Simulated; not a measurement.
# Rb2Al2F8, r2SCAN: a self-consistent calculation at fixed positions

Program: an electronic-structure code (development build), plane waves with its own PAW datasets. The cell is a known structure type with other elements put in, at an estimated volume. It was generated, and needn't be a real material.

## Input

Lengths are in Å, energies in eV and positions fractional. Keys for the starting density, mixing and convergence are left out.

```yaml
crystal:
  lattice:
    - [5.113369, 0.0, 0.0]
    - [0.0, 5.113369, 0.0]
    - [0.0, 0.0, 6.242485]
  atoms:
    - { symbol: Rb, position: [0.0, 0.5, 0.5] }
    - { symbol: Rb, position: [0.5, 0.0, 0.5] }
    - { symbol: Al, position: [0.0, 0.0, 0.0] }
    - { symbol: Al, position: [0.5, 0.5, 0.0] }
    - { symbol: F, position: [0.0, 0.0, 0.2843] }
    - { symbol: F, position: [0.5, 0.5, 0.7157] }
    - { symbol: F, position: [0.0, 0.0, 0.7157] }
    - { symbol: F, position: [0.5, 0.5, 0.2843] }
    - { symbol: F, position: [0.2986, 0.7986, 0.0] }
    - { symbol: F, position: [0.2014, 0.2986, 0.0] }
    - { symbol: F, position: [0.7014, 0.2014, 0.0] }
    - { symbol: F, position: [0.7986, 0.7014, 0.0] }
kpoints:
  mp_grid: { grid: [4, 4, 3], shift: [0.0, 0.0, 0.0] }
magnetization:
  spin_polarized: false
scf:
  occupations: { method: fermi_dirac }
  lower_state_search: "off"
hamiltonian:
  pseudopotentials: { kind: paw }
  xc: r2scan
basis:
  ecutwfc: 500
```

## Result

- Free energy: -14135.4807 eV per cell, -1177.9567 eV per atom (its zero depends on the PAW datasets)
- Energy extrapolated to zero smearing: -14135.4807 eV per cell
- Valence electrons: 80
- k-points at the start of the run: 12
- Spin: not polarised

Electrons near each atom are the smooth valence density's integral over a sphere (radii in Å: Rb 1.40, Al 1.40, F 0.96). The spheres may overlap, only waves up to 11 Å⁻¹ are summed, and the values aren't ionic charges.

| Atom | Electrons |
|---|---|
| Rb 1 | 7.47 |
| Rb 2 | 7.47 |
| Al 3 | 4.47 |
| Al 4 | 4.47 |
| F 5 | 6.80 |
| F 6 | 6.80 |
| F 7 | 6.80 |
| F 8 | 6.80 |
| F 9 | 6.84 |
| F 10 | 6.84 |
| F 11 | 6.84 |
| F 12 | 6.84 |

Long-wave Fourier components of the smooth valence density, as its integral over the cell times exp(-iG·r), in electrons:

| h k l | d, Å | Re | Im |
|---|---|---|---|
| 0 0 1 | 6.242 | 10.2 | 0.00 |
| 1 1 0 | 3.616 | 13.1 | 0.00 |
| 1 -1 0 | 3.616 | 13.1 | 0.00 |
| 1 1 1 | 3.129 | 2.78 | 0.00 |
| 1 1 -1 | 3.129 | 2.78 | 0.00 |
| 1 -1 1 | 3.129 | 2.78 | 0.00 |
| 1 -1 -1 | 3.129 | 2.78 | 0.00 |
| 0 0 2 | 3.121 | 11.5 | 0.00 |
| 0 2 0 | 2.557 | 10.5 | 0.00 |
| 2 0 0 | 2.557 | 10.5 | 0.00 |
| 0 2 1 | 2.366 | -25.1 | 0.00 |
| 0 2 -1 | 2.366 | -25.1 | 0.00 |
| 2 0 1 | 2.366 | -25.1 | 0.00 |
| 2 0 -1 | 2.366 | -25.1 | 0.00 |

This state isn't known to be the ground state.
